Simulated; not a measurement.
# Sm2Ge6, PBE +U: a self-consistent calculation at fixed positions

Program: an electronic-structure code (development build), plane waves with its own PAW datasets. The cell is a known structure type with other elements put in, at an estimated volume. It was generated, and needn't be a real material.

## Input

Lengths are in Å, energies in eV and positions fractional. Keys for the starting density, mixing and convergence are left out.

```yaml
crystal:
  lattice:
    - [5.65127356, 0.0, 0.0]
    - [0.0, 5.65127356, 0.0]
    - [0.0, 0.0, 5.65127356]
  atoms:
    - { symbol: Sm, position: [0.0, 0.0, 0.0], spin: 5.0 }
    - { symbol: Sm, position: [0.5, 0.5, 0.5], spin: -5.0 }
    - { symbol: Ge, position: [0.25, 0.0, 0.5] }
    - { symbol: Ge, position: [0.5, 0.75, 0.0] }
    - { symbol: Ge, position: [0.75, 0.0, 0.5] }
    - { symbol: Ge, position: [0.5, 0.25, 0.0] }
    - { symbol: Ge, position: [0.0, 0.5, 0.75] }
    - { symbol: Ge, position: [0.0, 0.5, 0.25] }
kpoints:
  mp_grid: { grid: [3, 3, 3], shift: [0.0, 0.0, 0.0] }
magnetization:
  spin_polarized: true
scf:
  occupations: { method: gaussian, width: 0.1943 }
hamiltonian:
  pseudopotentials: { kind: paw }
  xc: pbe
  hubbard:
    projectors: all-electron-ortho-atomic
    sites: [{ species: Sm, l: f, u_eff: 6.98 }]
basis:
  ecutwfc: 420
```

## Result

- Free energy: -42257.6832 eV per cell, -5282.2104 eV per atom (its zero depends on the PAW datasets)
- Energy extrapolated to zero smearing: -42257.6217 eV per cell
- Valence electrons: 116
- k-points at the start of the run: 4
- Spin: collinear
- Total spin moment of the cell: about 0.0 μB

Electrons near each atom are the smooth valence density's integral over a sphere (radii in Å: Sm 1.40, Ge 1.40). The spheres may overlap, only waves up to 11 Å⁻¹ are summed, and the values aren't ionic charges. The spin moments are the program's own, from other spheres that don't overlap.

| Atom | Electrons | Spin moment, μB |
|---|---|---|
| Sm 1 | 14.03 | 5.86 |
| Sm 2 | 14.03 | -5.86 |
| Ge 3 | 12.61 | 0.00 |
| Ge 4 | 12.61 | 0.00 |
| Ge 5 | 12.61 | 0.00 |
| Ge 6 | 12.61 | 0.00 |
| Ge 7 | 12.61 | 0.00 |
| Ge 8 | 12.61 | 0.00 |

Long-wave Fourier components of the smooth valence density, as its integral over the cell times exp(-iG·r), in electrons:

| h k l | d, Å | Re | Im |
|---|---|---|---|
| 0 1 1 | 3.996 | -0.11 | 0.00 |
| 0 1 -1 | 3.996 | -0.11 | 0.00 |
| 1 0 1 | 3.996 | -0.11 | 0.00 |
| 1 0 -1 | 3.996 | -0.11 | 0.00 |
| 1 1 0 | 3.996 | -0.11 | 0.00 |
| 1 -1 0 | 3.996 | -0.11 | 0.00 |
| 0 0 2 | 2.826 | 35.2 | 0.00 |
| 0 2 0 | 2.826 | 35.2 | 0.00 |
| 2 0 0 | 2.826 | 35.2 | 0.00 |
| 0 1 2 | 2.527 | 34.5 | 0.00 |
| 0 1 -2 | 2.527 | 34.5 | 0.00 |
| 0 2 1 | 2.527 | -34.5 | 0.00 |
| 0 2 -1 | 2.527 | -34.5 | 0.00 |
| 1 0 2 | 2.527 | -34.5 | 0.00 |

This state isn't known to be the ground state. An open f shell has many self-consistent states, and a run often ends in a higher one.
